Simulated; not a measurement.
# TmB2Os3, PBE: a self-consistent calculation at fixed positions

Program: an electronic-structure code (development build), plane waves with its own PAW datasets. The cell is a known structure type with other elements put in, then strained and with its atoms displaced. It was generated, and needn't be a real material.

## Input

Lengths are in Å, energies in eV and positions fractional. Keys for the starting density, mixing and convergence are left out.

```yaml
crystal:
  lattice:
    - [5.448367, 0.004159, -0.028873]
    - [-2.720581, 4.645133, 0.032519]
    - [-0.015558, 0.011251, 2.924493]
  atoms:
    - { symbol: Tm, position: [0.011713, 0.996322, 0.024831] }
    - { symbol: B, position: [0.334328, 0.618914, 0.977845] }
    - { symbol: B, position: [0.678194, 0.318281, 0.975752] }
    - { symbol: Os, position: [0.496463, 0.003899, 0.517254] }
    - { symbol: Os, position: [0.474587, 0.529657, 0.46734] }
    - { symbol: Os, position: [0.958214, 0.46849, 0.442647] }
kpoints:
  mp_grid: { grid: [4, 4, 6], shift: [0.0, 0.5, 0.0] }
magnetization:
  spin_polarized: false
scf:
  occupations: { method: fermi_dirac }
  lower_state_search: "off"
hamiltonian:
  pseudopotentials: { kind: paw }
  xc: pbe
basis:
  ecutwfc: 420
```

## Result

- Free energy: -47375.2411 eV per cell, -7895.8735 eV per atom (its zero depends on the PAW datasets)
- Energy extrapolated to zero smearing: -47375.0446 eV per cell
- Valence electrons: 77
- k-points at the start of the run: 48
- Spin: not polarised

Electrons near each atom are the smooth valence density's integral over a sphere (radii in Å: Tm 1.40, B 1.15, Os 1.40). The spheres may overlap, only waves up to 11 Å⁻¹ are summed, and the values aren't ionic charges.

| Atom | Electrons |
|---|---|
| Tm 1 | 21.13 |
| B 2 | 4.20 |
| B 3 | 3.86 |
| Os 4 | 15.48 |
| Os 5 | 15.83 |
| Os 6 | 15.58 |

Long-wave Fourier components of the smooth valence density, as its integral over the cell times exp(-iG·r), in electrons:

| h k l | d, Å | Re | Im |
|---|---|---|---|
| 1 0 0 | 4.703 | 4.34 | -0.35 |
| 1 -1 0 | 4.697 | 4.05 | 1.47 |
| 0 1 0 | 4.647 | 4.67 | -0.52 |
| 0 0 1 | 2.924 | -7.66 | -6.02 |
| 2 -1 0 | 2.724 | 10.1 | -9.50 |
| 1 1 0 | 2.695 | 9.70 | -4.20 |
| 1 -2 0 | 2.691 | 9.60 | -8.68 |
| 1 -1 -1 | 2.497 | 20.0 | -0.85 |
| 1 0 -1 | 2.489 | 20.2 | 2.67 |
| 0 1 1 | 2.484 | 18.9 | 2.73 |
| 1 0 1 | 2.478 | 20.7 | -5.57 |
| 1 -1 1 | 2.468 | 20.1 | -4.66 |
| 0 1 -1 | 2.466 | 19.0 | -2.13 |
| 2 0 0 | 2.352 | 31.0 | 4.07 |

This state isn't known to be the ground state.
